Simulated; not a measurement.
# W4Hf2, PBE: a self-consistent calculation at fixed positions

Program: an electronic-structure code (development build), plane waves with its own PAW datasets. The cell is strained, with displaced atoms. It was generated, and needn't be a real material.

## Input

Lengths are in Å, energies in eV and positions fractional. Keys for the starting density, mixing and convergence are left out.

```yaml
crystal:
  lattice:
    - [-0.011098, 3.890632, 3.87572]
    - [3.872929, -0.010041, 3.874663]
    - [3.872523, 3.889168, -0.009635]
  atoms:
    - { symbol: W, position: [0.588805, 0.625757, 0.67647] }
    - { symbol: W, position: [0.094396, 0.636371, 0.655733] }
    - { symbol: W, position: [0.630319, 0.608435, 0.113372] }
    - { symbol: W, position: [0.635938, 0.121381, 0.599951] }
    - { symbol: Hf, position: [0.956094, 0.029388, 0.005086] }
    - { symbol: Hf, position: [0.234535, 0.237659, 0.240821] }
kpoints:
  mp_grid: { grid: [4, 4, 4], shift: [0.0, 0.0, 0.0] }
magnetization:
  spin_polarized: false
scf:
  occupations: { method: fermi_dirac }
  lower_state_search: "off"
hamiltonian:
  pseudopotentials: { kind: paw }
  xc: pbe
basis:
  ecutwfc: 420
```

## Result

- Free energy: -72981.5831 eV per cell, -12163.5972 eV per atom (its zero depends on the PAW datasets)
- Energy extrapolated to zero smearing: -72981.5383 eV per cell
- Valence electrons: 108
- k-points at the start of the run: 36
- Spin: not polarised

Electrons near each atom are the smooth valence density's integral over a sphere (radii in Å: W 1.40, Hf 1.40). The spheres may overlap, only waves up to 11 Å⁻¹ are summed, and the values aren't ionic charges.

| Atom | Electrons |
|---|---|
| W 1 | 12.59 |
| W 2 | 12.57 |
| W 3 | 12.66 |
| W 4 | 12.54 |
| Hf 5 | 23.86 |
| Hf 6 | 23.82 |

Long-wave Fourier components of the smooth valence density, as its integral over the cell times exp(-iG·r), in electrons:

| h k l | d, Å | Re | Im |
|---|---|---|---|
| 1 0 0 | 4.490 | 8.53 | -0.34 |
| 0 1 0 | 4.489 | 7.98 | -10.6 |
| 0 0 1 | 4.488 | 11.6 | -4.78 |
| 1 1 1 | 4.473 | 3.92 | 5.40 |
| 1 0 1 | 3.895 | -0.80 | 1.84 |
| 1 1 0 | 3.880 | 2.28 | -1.50 |
| 0 1 1 | 3.878 | -9.19 | -6.48 |
| 1 -1 0 | 2.752 | 31.0 | 7.04 |
| 0 1 -1 | 2.752 | 32.1 | 1.41 |
| 1 0 -1 | 2.747 | 31.2 | 5.79 |
| 2 1 1 | 2.746 | 30.9 | 10.0 |
| 1 1 2 | 2.744 | 32.1 | 6.39 |
| 1 2 1 | 2.739 | 31.4 | 3.44 |
| 1 -1 1 | 2.350 | 22.0 | -15.0 |

This state isn't known to be the ground state.
